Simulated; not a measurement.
# Al2Ag2Te4, a composed functional: a self-consistent calculation at fixed positions

Program: an electronic-structure code (development build), plane waves with its own PAW datasets. The cell is strained, with displaced atoms. It was generated, and needn't be a real material.

## Input

Lengths are in Å, energies in eV and positions fractional. Keys for the starting density, mixing and convergence are left out.

```yaml
crystal:
  lattice:
    - [0.007873, 6.20847, -0.013763]
    - [6.175088, 0.007873, 0.032307]
    - [3.061128, 3.121101, -5.895556]
  atoms:
    - { symbol: Al, position: [0.499656, 0.503643, 0.010796] }
    - { symbol: Al, position: [0.264104, 0.773588, 0.49984] }
    - { symbol: Ag, position: [0.013961, 0.005077, 0.972174] }
    - { symbol: Ag, position: [0.752151, 0.245183, 0.493108] }
    - { symbol: Te, position: [0.357147, 0.401066, 0.743535] }
    - { symbol: Te, position: [0.616836, 0.142786, 0.247936] }
    - { symbol: Te, position: [0.896018, 0.859655, 0.739508] }
    - { symbol: Te, position: [0.127754, 0.614474, 0.257853] }
kpoints:
  mp_grid: { grid: [4, 4, 3], shift: [0.0, 0.0, 0.0] }
magnetization:
  spin_polarized: false
scf:
  occupations: { method: fermi_dirac }
  lower_state_search: "off"
hamiltonian:
  pseudopotentials: { kind: paw }
  xc: { exchange: { rpbe: 0.22, b88: 0.78 }, correlation: pbe }
basis:
  ecutwfc: 420
```

## Result

- Free energy: -44289.2830 eV per cell, -5536.1604 eV per atom (its zero depends on the PAW datasets)
- Energy extrapolated to zero smearing: -44289.2829 eV per cell
- Valence electrons: 108
- k-points at the start of the run: 26
- Spin: not polarised

Electrons near each atom are the smooth valence density's integral over a sphere (radii in Å: Al 1.40, Ag 1.40, Te 1.40). The spheres may overlap, only waves up to 11 Å⁻¹ are summed, and the values aren't ionic charges.

| Atom | Electrons |
|---|---|
| Al 1 | 2.11 |
| Al 2 | 2.28 |
| Ag 3 | 18.18 |
| Ag 4 | 18.20 |
| Te 5 | 14.28 |
| Te 6 | 14.33 |
| Te 7 | 14.35 |
| Te 8 | 14.26 |

Long-wave Fourier components of the smooth valence density, as the integral over the cell of the density times exp(-iG·r), in electrons:

| h k l | d, Å | Re | Im |
|---|---|---|---|
| 0 0 1 | 5.904 | -2.21 | 2.07 |
| 1 0 1 | 5.505 | 16.2 | -9.92 |
| 0 1 0 | 5.495 | 11.5 | -14.5 |
| 1 0 0 | 5.485 | 16.5 | 10.4 |
| 0 1 1 | 5.449 | 9.57 | 15.7 |
| 1 1 1 | 4.384 | 0.02 | -0.69 |
| 1 -1 0 | 4.372 | -0.60 | -0.62 |
| 1 -1 1 | 3.532 | 27.5 | 43.5 |
| 1 1 0 | 3.527 | 30.6 | 41.1 |
| 1 1 2 | 3.513 | 29.5 | -38.2 |
| 1 -1 -1 | 3.496 | 29.6 | -45.9 |
| 0 1 -1 | 3.335 | 16.3 | 9.91 |
| 1 0 2 | 3.331 | 11.3 | 19.1 |
| 1 0 -1 | 3.318 | 9.71 | -18.3 |

This state isn't known to be the ground state.
